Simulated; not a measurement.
# Ge4Se4, PBE with spin-orbit coupling: a self-consistent calculation at fixed positions

Program: an electronic-structure code (development build), plane waves with its own PAW datasets. The cell is strained, with displaced atoms. It was generated, and needn't be a real material.

## Input

Lengths are in Å, energies in eV and positions fractional. Keys for the starting density, mixing and convergence are left out.

```yaml
crystal:
  lattice:
    - [4.410183, 0.056645, 0.023147]
    - [0.049402, 3.891518, 0.033686]
    - [0.057022, 0.09515, 10.667015]
  atoms:
    - { symbol: Ge, position: [0.077229, 0.27377, 0.879133] }
    - { symbol: Ge, position: [0.364693, 0.231772, 0.35648] }
    - { symbol: Ge, position: [0.67921, 0.74751, 0.629221] }
    - { symbol: Ge, position: [0.807927, 0.750252, 0.134223] }
    - { symbol: Se, position: [0.480904, 0.255767, 0.161484] }
    - { symbol: Se, position: [0.975791, 0.208371, 0.655129] }
    - { symbol: Se, position: [0.014479, 0.79506, 0.365422] }
    - { symbol: Se, position: [0.437669, 0.775374, 0.843562] }
kpoints:
  mp_grid: { grid: [4, 5, 2], shift: [0.5, 0.5, 0.0] }
magnetization:
  noncollinear: true
  spin_orbit: true
scf:
  occupations: { method: fermi_dirac }
hamiltonian:
  pseudopotentials: { kind: paw_fr }
  xc: pbe
basis:
  ecutwfc: 420
```

## Result

- Free energy: -39056.6602 eV per cell, -4882.0825 eV per atom (its zero depends on the PAW datasets)
- Energy extrapolated to zero smearing: -39056.6565 eV per cell
- Valence electrons: 120
- k-points at the start of the run: 20
- Spin: spinor wavefunctions, with every site's spin moment under 0.01 μB

Electrons near each atom are the smooth valence density's integral over a sphere (radii in Å: Ge 1.40, Se 1.40). The spheres may overlap, only waves up to 11 Å⁻¹ are summed, and the values aren't ionic charges.

| Atom | Electrons |
|---|---|
| Ge 1 | 12.77 |
| Ge 2 | 13.19 |
| Ge 3 | 12.98 |
| Ge 4 | 12.80 |
| Se 5 | 15.38 |
| Se 6 | 15.25 |
| Se 7 | 15.08 |
| Se 8 | 15.08 |

Long-wave Fourier components of the smooth valence density, as its integral over the cell times exp(-iG·r), in electrons:

| h k l | d, Å | Re | Im |
|---|---|---|---|
| 0 0 1 | 10.665 | -1.13 | -0.60 |
| 0 0 2 | 5.333 | -22.3 | 1.07 |
| 1 0 0 | 4.409 | 2.49 | 1.26 |
| 1 0 1 | 4.089 | -13.2 | 5.51 |
| 1 0 -1 | 4.060 | -8.73 | -10.2 |
| 0 1 0 | 3.890 | 7.73 | -0.04 |
| 0 1 1 | 3.675 | -7.67 | -2.31 |
| 0 1 -1 | 3.634 | -2.23 | -2.05 |
| 0 0 3 | 3.555 | 0.00 | 1.22 |
| 1 0 2 | 3.415 | 42.0 | 6.26 |
| 1 0 -2 | 3.381 | -31.0 | -2.66 |
| 0 1 2 | 3.169 | -4.45 | 5.76 |
| 0 1 -2 | 3.117 | -0.28 | 1.35 |
| 1 1 0 | 2.954 | -21.0 | -2.62 |

This state isn't known to be the ground state.
